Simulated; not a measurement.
# Pr2Ni6B4, a composed functional: a self-consistent calculation at fixed positions

Program: an electronic-structure code (development build), plane waves with its own PAW datasets. The cell is a slab in vacuum. It was generated, and needn't be a real material.

## Input

Lengths are in Å, energies in eV and positions fractional. Keys for the starting density, mixing and convergence are left out.

```yaml
crystal:
  lattice:
    - [5.366846, 0.0, 0.0]
    - [2.587602, -5.677487, 0.0]
    - [0.0, 0.0, 21.29676726]
  atoms:
    - { symbol: Pr, position: [0.035054, 0.92053, 0.41121222] }
    - { symbol: Pr, position: [0.137781, 0.619503, 0.53966461] }
    - { symbol: Ni, position: [0.552244, 0.425358, 0.39912161] }
    - { symbol: Ni, position: [0.67883, 0.153518, 0.5535561] }
    - { symbol: Ni, position: [0.027388, 0.476903, 0.40822514] }
    - { symbol: Ni, position: [0.161286, 0.163402, 0.53061248] }
    - { symbol: Ni, position: [0.611237, 0.780422, 0.47985606] }
    - { symbol: Ni, position: [0.74479, 0.511301, 0.59337308] }
    - { symbol: B, position: [0.43783, 0.152443, 0.4505881] }
    - { symbol: B, position: [0.56413, 0.818766, 0.56954503] }
    - { symbol: B, position: [0.780927, 0.42212, 0.49319396] }
    - { symbol: B, position: [0.93325, 0.129292, 0.60087839] }
kpoints:
  mp_grid: { grid: [4, 3, 1], shift: [0.5, 0.5, 0.0] }
magnetization:
  spin_polarized: false
scf:
  occupations: { method: fermi_dirac }
hamiltonian:
  pseudopotentials: { kind: paw }
  xc: { exchange: r2scan, correlation: pbe }
efield:
  axis: 3
  dipole_correction: true
  amplitude: -0.151
basis:
  ecutwfc: 500
```

## Result

- Free energy: -49578.8697 eV per cell, -4131.5725 eV per atom (its zero depends on the PAW datasets)
- Energy extrapolated to zero smearing: -49578.4546 eV per cell
- Valence electrons: 146
- k-points at the start of the run: 6
- Spin: not polarised

Electrons near each atom are the smooth valence density's integral over a sphere (radii in Å: Pr 1.40, Ni 1.38, B 1.15). The spheres may overlap, only waves up to 11 Å⁻¹ are summed, and the values aren't ionic charges.

| Atom | Electrons |
|---|---|
| Pr 1 | 10.37 |
| Pr 2 | 10.41 |
| Ni 3 | 17.30 |
| Ni 4 | 17.97 |
| Ni 5 | 17.37 |
| Ni 6 | 17.82 |
| Ni 7 | 17.93 |
| Ni 8 | 17.93 |
| B 9 | 2.40 |
| B 10 | 2.80 |
| B 11 | 2.64 |
| B 12 | 3.08 |

Long-wave Fourier components of the smooth valence density, as its integral over the cell times exp(-iG·r), in electrons:

| h k l | d, Å | Re | Im |
|---|---|---|---|
| 0 0 1 | 21.297 | -130 | -4.91 |
| 0 0 2 | 10.648 | 89.7 | 5.51 |
| 0 0 3 | 7.099 | -38.6 | 0.18 |
| 0 1 0 | 5.678 | -23.2 | -11.5 |
| 0 1 1 | 5.486 | 20.2 | 17.5 |
| 0 1 -1 | 5.486 | 14.0 | 1.74 |
| 0 0 4 | 5.324 | -5.98 | -10.8 |
| 0 1 2 | 5.010 | -8.29 | -17.7 |
| 0 1 -2 | 5.010 | 5.73 | 8.35 |
| 1 0 0 | 4.883 | 2.18 | 24.1 |
| 1 1 0 | 4.820 | -4.67 | -15.6 |
| 1 0 1 | 4.760 | -9.92 | -21.6 |
| 1 0 -1 | 4.760 | 7.21 | -19.1 |
| 1 1 1 | 4.701 | 14.4 | 12.8 |

This state isn't known to be the ground state.
